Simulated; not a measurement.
# H4PtNa2, Hartree-Fock: a self-consistent calculation at fixed positions

Program: an electronic-structure code (development build), plane waves with its own PAW datasets. The cell is strained, with displaced atoms. It was generated, and needn't be a real material.

## Input

Lengths are in Å, energies in eV and positions fractional. Keys for the starting density, mixing and convergence are left out.

```yaml
crystal:
  lattice:
    - [-2.529225, 2.476487, 3.194975]
    - [2.508451, -2.722176, 3.369284]
    - [2.534493, 2.727443, -3.385384]
  atoms:
    - { symbol: H, position: [0.215421, 0.200307, 0.41503] }
    - { symbol: H, position: [0.228293, 0.802384, 0.017169] }
    - { symbol: H, position: [0.79001, 0.740546, 0.561718] }
    - { symbol: H, position: [0.788284, 0.228645, 0.037255] }
    - { symbol: Pt, position: [0.015294, 0.992095, 0.989927] }
    - { symbol: Na, position: [0.773948, 0.259933, 0.524294] }
    - { symbol: Na, position: [0.244836, 0.750877, 0.504467] }
kpoints:
  mp_grid: { grid: [3, 3, 3], shift: [0, 0, 0] }
magnetization:
  spin_polarized: false
scf:
  occupations: { method: methfessel_paxton, width: 0.0224 }
hamiltonian:
  pseudopotentials: { kind: paw }
  xc: hf
basis:
  ecutwfc: 420
```

## Result

The hybrid ran on the mesh above. Its free energy and density were then corrected to a 5×5×5 mesh, by adding the change that a PBE run showed between the two meshes.

- Free energy: -15409.7099 eV per cell, -2201.3871 eV per atom (its zero depends on the PAW datasets)
- Valence electrons: 40
- k-points at the start of the run: 14
- Spin: not polarised

Electrons near each atom are the smooth valence density's integral over a sphere (radii in Å: H 0.66, Pt 1.40, Na 1.40). The spheres may overlap, only waves up to 11 Å⁻¹ are summed, and the values aren't ionic charges.

| Atom | Electrons |
|---|---|
| H 1 | 0.81 |
| H 2 | 0.88 |
| H 3 | 0.81 |
| H 4 | 0.73 |
| Pt 5 | 17.76 |
| Na 6 | 8.28 |
| Na 7 | 8.29 |

Long-wave Fourier components of the smooth valence density, as its integral over the cell times exp(-iG·r), in electrons:

| h k l | d, Å | Re | Im |
|---|---|---|---|
| 0 1 -1 | 4.224 | 14.5 | -0.14 |
| 1 0 -1 | 4.008 | 13.5 | -2.16 |
| 0 1 0 | 3.984 | 13.6 | 0.69 |
| 1 0 0 | 3.931 | 15.3 | -1.35 |
| 0 0 1 | 3.621 | -1.45 | 1.73 |
| 1 -1 0 | 3.615 | -1.67 | -1.93 |
| 1 1 -1 | 3.275 | 1.10 | -1.10 |
| 1 -1 1 | 2.597 | 19.4 | -1.97 |
| 1 -1 -1 | 2.521 | 18.8 | -1.00 |
| 1 1 -2 | 2.500 | 21.1 | -0.25 |
| 0 2 -1 | 2.486 | 21.2 | 1.00 |
| 2 0 -1 | 2.372 | 19.9 | -2.63 |
| 1 1 0 | 2.364 | 20.1 | -1.81 |
| 0 1 -2 | 2.227 | 8.21 | -0.34 |

This state isn't known to be the ground state.
